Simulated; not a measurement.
# Ga2N2, r2SCAN: a self-consistent calculation at fixed positions

Program: an electronic-structure code (development build), plane waves with its own PAW datasets. The cell is a known structure type with other elements put in, at an estimated volume, with no exact symmetry. It was generated, and needn't be a real material.

## Input

Lengths are in Å, energies in eV and positions fractional. Keys for the starting density, mixing and convergence are left out.

```yaml
crystal:
  lattice:
    - [1.50842789, 2.75168244, -0.07346277]
    - [-1.57977398, 2.79287389, -0.05276839]
    - [-0.03361766, -0.11839528, 5.19741865]
  atoms:
    - { symbol: Ga, position: [0.16746, 0.412934, 0.982721] }
    - { symbol: Ga, position: [0.64745, 0.682965, 0.51885] }
    - { symbol: "N", position: [0.324771, 0.361927, 0.405632] }
    - { symbol: "N", position: [0.629565, 0.687409, 0.850181] }
kpoints:
  mp_grid: { grid: [7, 7, 4], shift: [0.0, 0.0, 0.0] }
magnetization:
  spin_polarized: false
scf:
  occupations: { method: fermi_dirac }
  lower_state_search: "off"
hamiltonian:
  pseudopotentials: { kind: paw }
  xc: r2scan
basis:
  ecutwfc: 500
```

## Result

- Free energy: -8350.0331 eV per cell, -2087.5083 eV per atom (its zero depends on the PAW datasets)
- Energy extrapolated to zero smearing: -8350.0331 eV per cell
- Valence electrons: 36
- k-points at the start of the run: 99
- Spin: not polarised

Electrons near each atom are the smooth valence density's integral over a sphere (radii in Å: Ga 1.40, N 1.02). The spheres may overlap, only waves up to 11 Å⁻¹ are summed, and the values aren't ionic charges.

| Atom | Electrons |
|---|---|
| Ga 1 | 13.23 |
| Ga 2 | 13.62 |
| N 3 | 5.03 |
| N 4 | 5.44 |

Long-wave Fourier components of the smooth valence density, as its integral over the cell times exp(-iG·r), in electrons:

| h k l | d, Å | Re | Im |
|---|---|---|---|
| 0 0 1 | 5.193 | -1.13 | 3.63 |
| 1 1 0 | 2.769 | -14.4 | -3.39 |
| 0 1 0 | 2.728 | -14.2 | 3.96 |
| 1 0 0 | 2.667 | -4.57 | -1.01 |
| 0 0 2 | 2.596 | 16.4 | 5.72 |
| 1 1 -1 | 2.491 | -7.08 | 8.71 |
| 0 1 -1 | 2.425 | 1.12 | -7.01 |
| 1 0 -1 | 2.406 | 11.7 | -8.85 |
| 0 1 1 | 2.405 | -6.41 | -9.00 |
| 1 1 1 | 2.398 | 1.09 | 5.49 |
| 1 0 1 | 2.340 | 5.40 | -10.7 |
| 1 1 -2 | 1.939 | -7.08 | 0.65 |
| 1 0 -2 | 1.893 | -3.28 | -1.22 |
| 0 1 -2 | 1.890 | -10.3 | 3.84 |

This state isn't known to be the ground state.
